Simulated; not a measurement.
# Cl8Lu2V2, r2SCAN: a self-consistent calculation at fixed positions

Program: an electronic-structure code (development build), plane waves with its own PAW datasets. The cell is a known structure type with other elements put in, at an estimated volume. It was generated, and needn't be a real material.

## Input

Lengths are in Å, energies in eV and positions fractional. Keys for the starting density, mixing and convergence are left out.

```yaml
crystal:
  lattice:
    - [-4.441345, 4.441345, 3.925271]
    - [4.441345, -4.441345, 3.925271]
    - [4.441345, 4.441345, -3.925271]
  atoms:
    - { symbol: Cl, position: [0.509, 0.324, 0.185] }
    - { symbol: Cl, position: [0.074, 0.389, 0.315] }
    - { symbol: Cl, position: [0.139, 0.324, 0.815] }
    - { symbol: Cl, position: [0.074, 0.759, 0.685] }
    - { symbol: Cl, position: [0.241, 0.926, 0.315] }
    - { symbol: Cl, position: [0.676, 0.491, 0.815] }
    - { symbol: Cl, position: [0.611, 0.926, 0.685] }
    - { symbol: Cl, position: [0.676, 0.861, 0.185] }
    - { symbol: Lu, position: [0.0, 0.0, 0.0] }
    - { symbol: Lu, position: [0.75, 0.25, 0.5] }
    - { symbol: V, position: [0.5, 0.5, 0.0] }
    - { symbol: V, position: [0.25, 0.75, 0.5] }
kpoints:
  mp_grid: { grid: [3, 3, 3], shift: [0.0, 0.0, 0.0] }
magnetization:
  spin_polarized: false
scf:
  occupations: { method: fermi_dirac }
  lower_state_search: "off"
hamiltonian:
  pseudopotentials: { kind: paw }
  xc: r2scan
basis:
  ecutwfc: 500
```

## Result

- Free energy: -44003.6361 eV per cell, -3666.9697 eV per atom (its zero depends on the PAW datasets)
- Energy extrapolated to zero smearing: -44003.4618 eV per cell
- Valence electrons: 132
- k-points at the start of the run: 6
- Spin: not polarised

Electrons near each atom are the smooth valence density's integral over a sphere (radii in Å: Cl 1.28, Lu 1.40, V 1.40). The spheres may overlap, only waves up to 11 Å⁻¹ are summed, and the values aren't ionic charges.

| Atom | Electrons |
|---|---|
| Cl 1 | 6.36 |
| Cl 2 | 6.36 |
| Cl 3 | 6.36 |
| Cl 4 | 6.36 |
| Cl 5 | 6.36 |
| Cl 6 | 6.36 |
| Cl 7 | 6.36 |
| Cl 8 | 6.36 |
| Lu 9 | 22.60 |
| Lu 10 | 22.60 |
| V 11 | 12.95 |
| V 12 | 12.95 |

Long-wave Fourier components of the smooth valence density, as its integral over the cell times exp(-iG·r), in electrons:

| h k l | d, Å | Re | Im |
|---|---|---|---|
| 0 1 0 | 5.882 | 9.59 | -9.59 |
| 0 1 -1 | 5.882 | 9.59 | 9.59 |
| 1 0 0 | 5.882 | 9.59 | 9.59 |
| 1 0 -1 | 5.882 | 9.59 | -9.59 |
| 1 -1 1 | 4.441 | 67.5 | 0.00 |
| 1 -1 -1 | 4.441 | 67.5 | 0.00 |
| 0 1 1 | 3.545 | 2.05 | 2.05 |
| 0 1 -2 | 3.545 | 2.05 | -2.05 |
| 1 0 1 | 3.545 | 2.05 | -2.05 |
| 1 0 -2 | 3.545 | 2.05 | 2.05 |
| 1 -2 0 | 3.545 | 2.05 | -2.05 |
| 1 -2 1 | 3.545 | 2.05 | 2.05 |
| 2 -1 0 | 3.545 | 2.05 | -2.05 |
| 2 -1 -1 | 3.545 | 2.05 | 2.05 |

This state isn't known to be the ground state.
